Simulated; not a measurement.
# NiO, r2SCAN with spin-orbit coupling: a self-consistent calculation at fixed positions

Program: an electronic-structure code (development build), plane waves with its own PAW datasets. The cell is a known structure type with other elements put in, at an estimated volume. It was generated, and needn't be a real material.

## Input

Lengths are in Å, energies in eV and positions fractional. Keys for the starting density, mixing and convergence are left out.

```yaml
crystal:
  lattice:
    - [0.0, 1.927081, 1.927081]
    - [1.927081, 0.0, 1.927081]
    - [1.927081, 1.927081, 0.0]
  atoms:
    - { symbol: Ni, position: [0.0, 0.0, 0.0], spin: 2, spin_axis: [-0.44901, -0.88829, -0.09654] }
    - { symbol: O, position: [0.5, 0.5, 0.5] }
kpoints:
  mp_grid: { grid: [8, 8, 8], shift: [0.0, 0.0, 0.0] }
magnetization:
  noncollinear: true
  spin_orbit: true
scf:
  occupations: { method: gaussian, width: 0.0534 }
hamiltonian:
  pseudopotentials: { kind: paw_fr }
  xc: r2scan
basis:
  ecutwfc: 500
```

## Result

- Free energy: -6410.9429 eV per cell, -3205.4714 eV per atom (its zero depends on the PAW datasets)
- Energy extrapolated to zero smearing: -6410.9426 eV per cell
- Valence electrons: 24
- k-points at the start of the run: 260
- Spin: spinor wavefunctions
- Total spin moment of the cell: about (-0.9, -1.7, -0.2) μB

Electrons near each atom are the smooth valence density's integral over a sphere (radii in Å: Ni 1.38, O 0.95). The spheres may overlap, only waves up to 11 Å⁻¹ are summed, and the values aren't ionic charges. The spin moments are the program's own, under a smooth weight round each atom that overlaps its neighbours', so an atom can show some of a neighbour's spin and they needn't add up to the total.

| Atom | Electrons | Spin moment (x, y, z), μB |
|---|---|---|
| Ni 1 | 18.96 | -0.76, -1.50, -0.16 |
| O 2 | 6.00 | -0.33, -0.64, -0.07 |

Long-wave Fourier components of the smooth valence density, as its integral over the cell times exp(-iG·r), in electrons:

| h k l | d, Å | Re | Im |
|---|---|---|---|
| 0 1 0 | 2.225 | 7.90 | 0.00 |
| 1 0 0 | 2.225 | 7.90 | 0.00 |
| 0 0 1 | 2.225 | 7.90 | 0.00 |
| 1 1 1 | 2.225 | 7.90 | 0.00 |
| 1 1 0 | 1.927 | 13.1 | 0.00 |
| 0 1 1 | 1.927 | 13.1 | 0.00 |
| 1 0 1 | 1.927 | 13.1 | 0.00 |
| 1 2 1 | 1.363 | 8.40 | 0.00 |
| 1 -1 0 | 1.363 | 8.40 | 0.00 |
| 2 1 1 | 1.363 | 8.40 | 0.00 |
| 0 1 -1 | 1.363 | 8.40 | 0.00 |
| 1 0 -1 | 1.363 | 8.40 | 0.00 |
| 1 1 2 | 1.363 | 8.40 | 0.00 |
| 0 2 1 | 1.162 | 4.44 | 0.00 |

This state isn't known to be the ground state.
